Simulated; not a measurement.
# Sn4O4, r2SCAN: a self-consistent calculation at fixed positions

Program: an electronic-structure code (development build), plane waves with its own PAW datasets. The cell is strained, with displaced atoms. It was generated, and needn't be a real material.

## Input

Lengths are in Å, energies in eV and positions fractional. Keys for the starting density, mixing and convergence are left out.

```yaml
crystal:
  lattice:
    - [2.423514, 2.792463, 0.015176]
    - [2.456452, -2.821255, 0.00627]
    - [-0.047696, -0.017314, -10.872253]
  atoms:
    - { symbol: Sn, position: [0.019661, 0.016, 0.9803] }
    - { symbol: Sn, position: [0.040263, 0.95791, 0.494129] }
    - { symbol: Sn, position: [0.502146, 0.531558, 0.740535] }
    - { symbol: Sn, position: [0.568288, 0.450853, 0.234158] }
    - { symbol: O, position: [0.434359, 0.965474, 0.643006] }
    - { symbol: O, position: [0.627721, 0.099257, 0.121329] }
    - { symbol: O, position: [0.055623, 0.527549, 0.635303] }
    - { symbol: O, position: [0.911138, 0.445238, 0.123445] }
kpoints:
  mp_grid: { grid: [5, 5, 2], shift: [0.0, 0.0, 0.0] }
magnetization:
  spin_polarized: false
scf:
  occupations: { method: gaussian, width: 0.2174 }
  lower_state_search: "off"
hamiltonian:
  pseudopotentials: { kind: paw }
  xc: r2scan
basis:
  ecutwfc: 500
```

## Result

- Free energy: -26418.7521 eV per cell, -3302.3440 eV per atom (its zero depends on the PAW datasets)
- Energy extrapolated to zero smearing: -26418.7259 eV per cell
- Valence electrons: 80
- k-points at the start of the run: 26
- Spin: not polarised

Electrons near each atom are the smooth valence density's integral over a sphere (radii in Å: Sn 1.40, O 0.95). The spheres may overlap, only waves up to 11 Å⁻¹ are summed, and the values aren't ionic charges.

| Atom | Electrons |
|---|---|
| Sn 1 | 12.06 |
| Sn 2 | 12.04 |
| Sn 3 | 12.42 |
| Sn 4 | 13.14 |
| O 5 | 5.74 |
| O 6 | 5.86 |
| O 7 | 5.72 |
| O 8 | 5.90 |

Long-wave Fourier components of the smooth valence density, as its integral over the cell times exp(-iG·r), in electrons:

| h k l | d, Å | Re | Im |
|---|---|---|---|
| 0 0 1 | 10.872 | 1.30 | 2.10 |
| 0 0 2 | 5.436 | -1.78 | -21.6 |
| 0 1 0 | 3.704 | -0.49 | -2.04 |
| 1 0 0 | 3.661 | 1.25 | 2.90 |
| 0 0 3 | 3.624 | 0.45 | -0.19 |
| 0 1 -1 | 3.511 | 8.34 | -9.06 |
| 0 1 1 | 3.502 | -9.09 | -6.81 |
| 1 0 -1 | 3.479 | -10.4 | 8.65 |
| 1 0 1 | 3.461 | 10.5 | 7.41 |
| 0 1 -2 | 3.068 | 34.0 | -3.98 |
| 0 1 2 | 3.055 | 28.7 | 7.39 |
| 1 0 -2 | 3.049 | 28.4 | -9.74 |
| 1 0 2 | 3.025 | 34.8 | -1.61 |
| 1 -1 0 | 2.807 | 10.7 | -7.93 |

This state isn't known to be the ground state.
